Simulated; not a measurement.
# S2, r2SCAN: a self-consistent calculation at fixed positions

Program: an electronic-structure code (development build), plane waves with its own PAW datasets. The system is an isolated atom, molecule or cluster in a periodic box.

## Input

Lengths are in Å, energies in eV and positions fractional. Keys for the starting density, mixing and convergence are left out.

```yaml
crystal:
  lattice:
    - [13.369211, 0.0, 0.0]
    - [0.0, 10.794345, 0.0]
    - [0.0, 0.0, 10.930614]
  atoms:
    - { symbol: S, position: [0.873995, 0.978267, 0.894303] }
    - { symbol: S, position: [0.019143, 0.067695, 0.821503] }
kpoints:
  mp_grid: { grid: [1, 1, 1], shift: [0.0, 0.0, 0.0] }
magnetization:
  spin_polarized: false
scf:
  occupations: { method: fermi_dirac, width: 0.0288 }
  lower_state_search: "off"
hamiltonian:
  pseudopotentials: { kind: paw }
  xc: r2scan
basis:
  ecutwfc: 500
```

## Result

- Free energy: -1808.2929 eV per cell, -904.1465 eV per atom (its zero depends on the PAW datasets)
- Energy extrapolated to zero smearing: -1808.2530 eV per cell
- Valence electrons: 12
- k-points at the start of the run: 1
- Spin: not polarised

Electrons near each atom are the smooth valence density's integral over a sphere (radii in Å: S 1.32). The spheres may overlap, only waves up to 11 Å⁻¹ are summed, and the values aren't ionic charges.

| Atom | Electrons |
|---|---|
| S 1 | 4.86 |
| S 2 | 4.86 |

Long-wave Fourier components of the smooth valence density, as its integral over the cell times exp(-iG·r), in electrons:

| h k l | d, Å | Re | Im |
|---|---|---|---|
| 1 0 0 | 13.369 | 9.75 | 3.40 |
| 0 0 1 | 10.931 | 6.84 | 8.50 |
| 0 1 0 | 10.794 | 10.6 | -1.55 |
| 1 0 1 | 8.462 | 3.49 | 9.80 |
| 1 0 -1 | 8.462 | 7.10 | -4.42 |
| 1 1 0 | 8.399 | 7.85 | 1.52 |
| 1 -1 0 | 8.399 | 9.31 | 4.85 |
| 0 1 1 | 7.681 | 7.62 | 7.07 |
| 0 1 -1 | 7.681 | 4.65 | -7.87 |
| 2 0 0 | 6.685 | 4.88 | 3.87 |
| 1 1 1 | 6.660 | 4.09 | 7.72 |
| 1 1 -1 | 6.660 | 4.43 | -3.74 |
| 1 -1 1 | 6.660 | 1.95 | 9.73 |
| 1 -1 -1 | 6.660 | 8.40 | -3.68 |

This state isn't known to be the ground state.
